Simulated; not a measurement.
# Au4Cu2, PBEsol with spin-orbit coupling: a self-consistent calculation at fixed positions

Program: an electronic-structure code (development build), plane waves with its own PAW datasets. The cell is a known structure type with other elements put in, at an estimated volume. It was generated, and needn't be a real material.

## Input

Lengths are in Å, energies in eV and positions fractional. Keys for the starting density, mixing and convergence are left out.

```yaml
crystal:
  lattice:
    - [-4.717623, 0.0, 0.0]
    - [0.0, 0.0, 4.844528]
    - [0.0, 4.271443, 2.422264]
  atoms:
    - { symbol: Au, position: [0.5, 0.83, 0.34] }
    - { symbol: Au, position: [0.5, 0.17, 0.66] }
    - { symbol: Au, position: [0.0, 0.39, 0.34] }
    - { symbol: Au, position: [0.0, 0.73, 0.66] }
    - { symbol: Cu, position: [0.0, 0.06, 0.0], spin: 1, spin_axis: [0.0, 0.86987, 0.49329] }
    - { symbol: Cu, position: [0.5, 0.5, 0.0], spin: 1, spin_axis: [0.0, 0.86987, 0.49329] }
kpoints:
  mp_grid: { grid: [4, 4, 4], shift: [0.0, 0.0, 0.5] }
magnetization:
  noncollinear: true
  spin_orbit: true
scf:
  occupations: { method: fermi_dirac, width: 0.1397 }
hamiltonian:
  pseudopotentials: { kind: paw_fr }
  xc: pbesol
basis:
  ecutwfc: 420
```

## Result

- Free energy: -65353.4414 eV per cell, -10892.2402 eV per atom (its zero depends on the PAW datasets)
- Energy extrapolated to zero smearing: -65353.3618 eV per cell
- Valence electrons: 114
- k-points at the start of the run: 24
- Spin: spinor wavefunctions, with every site's spin moment under 0.01 μB

Electrons near each atom are the smooth valence density's integral over a sphere (radii in Å: Au 1.40, Cu 1.40). The spheres may overlap, only waves up to 11 Å⁻¹ are summed, and the values aren't ionic charges.

| Atom | Electrons |
|---|---|
| Au 1 | 17.85 |
| Au 2 | 17.85 |
| Au 3 | 17.85 |
| Au 4 | 17.85 |
| Cu 5 | 18.39 |
| Cu 6 | 18.39 |

Long-wave Fourier components of the smooth valence density, as its integral over the cell times exp(-iG·r), in electrons:

| h k l | d, Å | Re | Im |
|---|---|---|---|
| 0 0 1 | 4.271 | 1.30 | 0.00 |
| 0 1 0 | 4.214 | -0.16 | -0.84 |
| 0 1 1 | 4.214 | -0.16 | -0.84 |
| 1 1 0 | 3.143 | 6.04 | -1.15 |
| 1 1 1 | 3.143 | 6.04 | -1.15 |
| 1 -1 0 | 3.143 | 6.04 | 1.15 |
| 1 -1 -1 | 3.143 | 6.04 | 1.15 |
| 0 1 2 | 2.455 | -2.24 | -11.7 |
| 0 1 -1 | 2.455 | -2.24 | -11.7 |
| 0 2 1 | 2.422 | 54.5 | -21.6 |
| 2 0 0 | 2.359 | 61.4 | 0.00 |
| 1 1 2 | 2.178 | 54.3 | -10.4 |
| 1 1 -1 | 2.178 | 54.3 | -10.4 |
| 1 -1 1 | 2.178 | 54.3 | 10.4 |

This state isn't known to be the ground state.
